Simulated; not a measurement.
# Hf2Te2In2, a composed functional: a self-consistent calculation at fixed positions

Program: an electronic-structure code (development build), plane waves with its own PAW datasets. The cell is a known structure type with other elements put in, then strained and with its atoms displaced. It was generated, and needn't be a real material.

## Input

Lengths are in Å, energies in eV and positions fractional. Keys for the starting density, mixing and convergence are left out.

```yaml
crystal:
  lattice:
    - [3.965466, 0.185403, -0.029653]
    - [0.185403, 4.078654, 0.093726]
    - [-0.06513, 0.205859, 8.979538]
  atoms:
    - { symbol: Hf, position: [0.925216, 0.562922, 0.226507] }
    - { symbol: Hf, position: [0.564852, 0.029949, 0.754236] }
    - { symbol: Te, position: [0.976147, 0.447356, 0.604831] }
    - { symbol: Te, position: [0.534647, 0.9216, 0.410901] }
    - { symbol: In, position: [0.024656, 0.991594, 0.003905] }
    - { symbol: In, position: [0.496185, 0.539659, 0.993721] }
kpoints:
  mp_grid: { grid: [5, 5, 2], shift: [0.5, 0.5, 0.5] }
magnetization:
  spin_polarized: false
scf:
  occupations: { method: gaussian, width: 0.0701 }
  lower_state_search: "off"
hamiltonian:
  pseudopotentials: { kind: paw }
  xc: { exchange: rpw86, correlation: pbe }
basis:
  ecutwfc: 420
```

## Result

- Free energy: -56938.7481 eV per cell, -9489.7913 eV per atom (its zero depends on the PAW datasets)
- Energy extrapolated to zero smearing: -56938.7423 eV per cell
- Valence electrons: 110
- k-points at the start of the run: 25
- Spin: not polarised

Electrons near each atom are the smooth valence density's integral over a sphere (radii in Å: Hf 1.40, Te 1.40, In 1.40). The spheres may overlap, only waves up to 11 Å⁻¹ are summed, and the values aren't ionic charges.

| Atom | Electrons |
|---|---|
| Hf 1 | 23.99 |
| Hf 2 | 23.92 |
| Te 3 | 14.22 |
| Te 4 | 14.21 |
| In 5 | 11.88 |
| In 6 | 11.88 |

Long-wave Fourier components of the smooth valence density, as its integral over the cell times exp(-iG·r), in electrons:

| h k l | d, Å | Re | Im |
|---|---|---|---|
| 0 0 1 | 8.971 | 4.07 | 1.65 |
| 0 0 2 | 4.486 | -13.2 | -5.58 |
| 0 1 0 | 4.062 | 0.75 | 8.59 |
| 1 0 0 | 3.953 | -0.51 | 19.7 |
| 0 1 1 | 3.768 | 14.3 | 27.2 |
| 1 0 -1 | 3.641 | 1.23 | 19.8 |
| 0 1 -1 | 3.637 | -17.8 | -22.6 |
| 1 0 1 | 3.593 | 3.69 | -26.3 |
| 0 1 2 | 3.084 | -5.24 | 21.5 |
| 1 0 -2 | 2.992 | -2.05 | 9.09 |
| 0 0 3 | 2.990 | 10.8 | -2.05 |
| 1 1 0 | 2.974 | -33.8 | -0.84 |
| 0 1 -2 | 2.943 | 4.81 | -20.1 |
| 1 0 2 | 2.939 | 0.79 | -37.6 |

This state isn't known to be the ground state.
